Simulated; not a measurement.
# Co2Se4, PBE: a self-consistent calculation at fixed positions

Program: an electronic-structure code (development build), plane waves with its own PAW datasets. The cell is a known structure type with other elements put in, at an estimated volume. It was generated, and needn't be a real material.

## Input

Lengths are in Å, energies in eV and positions fractional. Keys for the starting density, mixing and convergence are left out.

```yaml
crystal:
  lattice:
    - [1.705354, 0.984588, 6.221658]
    - [0.0, -1.969175, 6.221658]
    - [5.116064, -2.953763, 0.0]
  atoms:
    - { symbol: Co, position: [0.0, 0.0, 0.3333], spin: 3.0 }
    - { symbol: Co, position: [0.5, 0.5, 0.8333], spin: 3.0 }
    - { symbol: Se, position: [0.3645, 0.3645, 0.2118] }
    - { symbol: Se, position: [0.8645, 0.8645, 0.7118] }
    - { symbol: Se, position: [0.132, 0.132, 0.6227] }
    - { symbol: Se, position: [0.632, 0.632, 0.1227] }
kpoints:
  mp_grid: { grid: [6, 6, 3], shift: [0.0, 0.0, 0.0] }
magnetization:
  spin_polarized: true
scf:
  occupations: { method: fermi_dirac }
hamiltonian:
  pseudopotentials: { kind: paw }
  xc: pbe
basis:
  ecutwfc: 420
```

## Result

- Free energy: -32128.2493 eV per cell, -5354.7082 eV per atom (its zero depends on the PAW datasets)
- Energy extrapolated to zero smearing: -32128.1340 eV per cell
- Valence electrons: 98
- k-points at the start of the run: 34
- Spin: collinear
- Total spin moment of the cell: about 2.8 μB

Electrons near each atom are the smooth valence density's integral over a sphere (radii in Å: Co 1.39, Se 1.40). The spheres may overlap, only waves up to 11 Å⁻¹ are summed, and the values aren't ionic charges. The spin moments are the program's own, from other spheres that don't overlap.

| Atom | Electrons | Spin moment, μB |
|---|---|---|
| Co 1 | 16.41 | 1.41 |
| Co 2 | 16.41 | 1.41 |
| Se 3 | 14.82 | -0.01 |
| Se 4 | 14.82 | -0.01 |
| Se 5 | 14.84 | -0.01 |
| Se 6 | 14.84 | -0.01 |

Long-wave Fourier components of the smooth valence density, as the integral over the cell of the density times exp(-iG·r), in electrons:

| h k l | d, Å | Re | Im |
|---|---|---|---|
| 1 1 0 | 6.222 | 25.0 | -0.14 |
| 2 2 0 | 3.111 | -17.7 | -1.91 |
| 0 1 1 | 2.917 | -30.6 | 9.64 |
| 1 0 1 | 2.917 | -30.6 | 9.64 |
| 0 0 2 | 2.917 | -30.6 | -9.65 |
| 0 1 -1 | 2.816 | -20.9 | 5.21 |
| 1 0 -1 | 2.816 | -20.9 | 5.21 |
| 1 1 2 | 2.816 | -20.9 | 5.23 |
| 1 2 1 | 2.496 | 1.12 | -39.5 |
| 2 1 1 | 2.496 | 1.12 | -39.5 |
| 1 1 -2 | 2.496 | 1.09 | -39.5 |
| 1 2 -1 | 2.316 | 5.03 | 48.1 |
| 2 1 -1 | 2.316 | 5.03 | 48.1 |
| 2 2 2 | 2.316 | 5.01 | 48.1 |

This state isn't known to be the ground state.
